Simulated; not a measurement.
# IrCl4N, r2SCAN: a self-consistent calculation at fixed positions

Program: an electronic-structure code (development build), plane waves with its own PAW datasets. The cell is a known structure type with other elements put in, then strained and with its atoms displaced. It was generated, and needn't be a real material.

## Input

Lengths are in Å, energies in eV and positions fractional. Keys for the starting density, mixing and convergence are left out.

```yaml
crystal:
  lattice:
    - [8.4701, 0.018994, -0.087696]
    - [0.036744, 8.423662, -0.22469]
    - [-0.055313, -0.116476, 4.132946]
  atoms:
    - { symbol: Ir, position: [0.004504, 0.984622, 0.017241] }
    - { symbol: Cl, position: [0.092111, 0.26462, 0.04848] }
    - { symbol: Cl, position: [0.727586, 0.067033, 0.098761] }
    - { symbol: Cl, position: [0.277648, 0.950958, 0.038301] }
    - { symbol: "N", position: [0.023045, 0.010603, 0.637225] }
    - { symbol: Cl, position: [0.940322, 0.741669, 0.015024] }
kpoints:
  mp_grid: { grid: [2, 2, 4], shift: [0.5, 0.0, 0.5] }
magnetization:
  spin_polarized: false
scf:
  occupations: { method: gaussian, width: 0.0187 }
  lower_state_search: "off"
hamiltonian:
  pseudopotentials: { kind: paw }
  xc: r2scan
basis:
  ecutwfc: 500
```

## Result

- Free energy: -16666.4146 eV per cell, -2777.7358 eV per atom (its zero depends on the PAW datasets)
- Energy extrapolated to zero smearing: -16666.4146 eV per cell
- Valence electrons: 50
- k-points at the start of the run: 8
- Spin: not polarised

Electrons near each atom are the smooth valence density's integral over a sphere (radii in Å: Ir 1.40, Cl 1.28, N 1.02). The spheres may overlap, only waves up to 11 Å⁻¹ are summed, and the values aren't ionic charges.

| Atom | Electrons |
|---|---|
| Ir 1 | 16.73 |
| Cl 2 | 6.12 |
| Cl 3 | 6.08 |
| Cl 4 | 6.17 |
| N 5 | 5.03 |
| Cl 6 | 6.35 |

Long-wave Fourier components of the smooth valence density, as its integral over the cell times exp(-iG·r), in electrons:

| h k l | d, Å | Re | Im |
|---|---|---|---|
| 1 0 0 | 8.468 | 29.4 | -2.29 |
| 0 1 0 | 8.414 | 31.1 | 0.41 |
| 1 1 0 | 5.985 | 14.9 | 0.51 |
| 1 -1 0 | 5.952 | 17.3 | -2.60 |
| 2 0 0 | 4.234 | 12.2 | -2.69 |
| 0 2 0 | 4.207 | 13.3 | 1.51 |
| 0 0 1 | 4.128 | 27.7 | -4.15 |
| 2 1 0 | 3.791 | -1.42 | 1.63 |
| 0 1 -1 | 3.789 | 17.4 | 2.92 |
| 1 2 0 | 3.776 | 12.4 | 1.40 |
| 2 -1 0 | 3.774 | 14.6 | -3.97 |
| 1 -2 0 | 3.759 | -0.31 | -2.69 |
| 1 0 -1 | 3.745 | 14.4 | -1.99 |
| 1 0 1 | 3.676 | 16.7 | -0.68 |

This state isn't known to be the ground state.
